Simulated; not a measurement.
# ReAgS4, r2SCAN: a self-consistent calculation at fixed positions

Program: an electronic-structure code (development build), plane waves with its own PAW datasets. The cell is a crystal's, with a point defect. It was generated, and needn't be a real material.

## Input

Lengths are in Å, energies in eV and positions fractional. Keys for the starting density, mixing and convergence are left out.

```yaml
crystal:
  lattice:
    - [5.23184, 3.002549, 0.135985]
    - [-1.733511, 2.984475, 0.034825]
    - [3.554462, 0.107555, 5.327416]
  atoms:
    - { symbol: Re, position: [0.001869, 0.986334, 0.993781] }
    - { symbol: Ag, position: [0.507303, 0.503741, 0.992885] }
    - { symbol: S, position: [0.041974, 0.620957, 0.248705] }
    - { symbol: S, position: [0.535634, 0.118752, 0.253961] }
    - { symbol: S, position: [0.462924, 0.892182, 0.751927] }
    - { symbol: S, position: [0.950949, 0.377788, 0.755549] }
kpoints:
  mp_grid: { grid: [4, 6, 4], shift: [0.5, 0.5, 0.0] }
magnetization:
  spin_polarized: false
scf:
  occupations: { method: fermi_dirac }
  lower_state_search: "off"
hamiltonian:
  pseudopotentials: { kind: paw }
  xc: r2scan
basis:
  ecutwfc: 500
```

## Result

- Free energy: -22107.3262 eV per cell, -3684.5544 eV per atom (its zero depends on the PAW datasets)
- Energy extrapolated to zero smearing: -22107.2543 eV per cell
- Valence electrons: 58
- k-points at the start of the run: 48
- Spin: not polarised

Electrons near each atom are the smooth valence density's integral over a sphere (radii in Å: Re 1.40, Ag 1.40, S 1.32). The spheres may overlap, only waves up to 11 Å⁻¹ are summed, and the values aren't ionic charges.

| Atom | Electrons |
|---|---|
| Re 1 | 13.73 |
| Ag 2 | 18.56 |
| S 3 | 5.41 |
| S 4 | 5.36 |
| S 5 | 5.41 |
| S 6 | 5.52 |

Long-wave Fourier components of the smooth valence density, as its integral over the cell times exp(-iG·r), in electrons:

| h k l | d, Å | Re | Im |
|---|---|---|---|
| 1 0 1 | 5.335 | -4.54 | 0.30 |
| 0 0 1 | 5.272 | 28.4 | 1.18 |
| 1 0 0 | 5.137 | -4.45 | 0.75 |
| 0 1 0 | 3.299 | -4.17 | 0.93 |
| 0 1 -1 | 3.261 | -4.67 | 1.19 |
| 1 0 2 | 3.096 | -4.38 | -0.14 |
| 2 0 1 | 3.014 | 15.7 | -0.53 |
| 1 -1 1 | 3.002 | 15.9 | -0.27 |
| 1 1 0 | 2.987 | 15.0 | -0.23 |
| 1 0 -1 | 2.980 | -3.97 | 0.75 |
| 2 0 2 | 2.667 | 11.2 | 0.41 |
| 1 1 1 | 2.643 | 25.0 | 0.41 |
| 0 0 2 | 2.636 | 10.3 | 1.83 |
| 1 -1 2 | 2.614 | 25.0 | 0.60 |

This state isn't known to be the ground state.
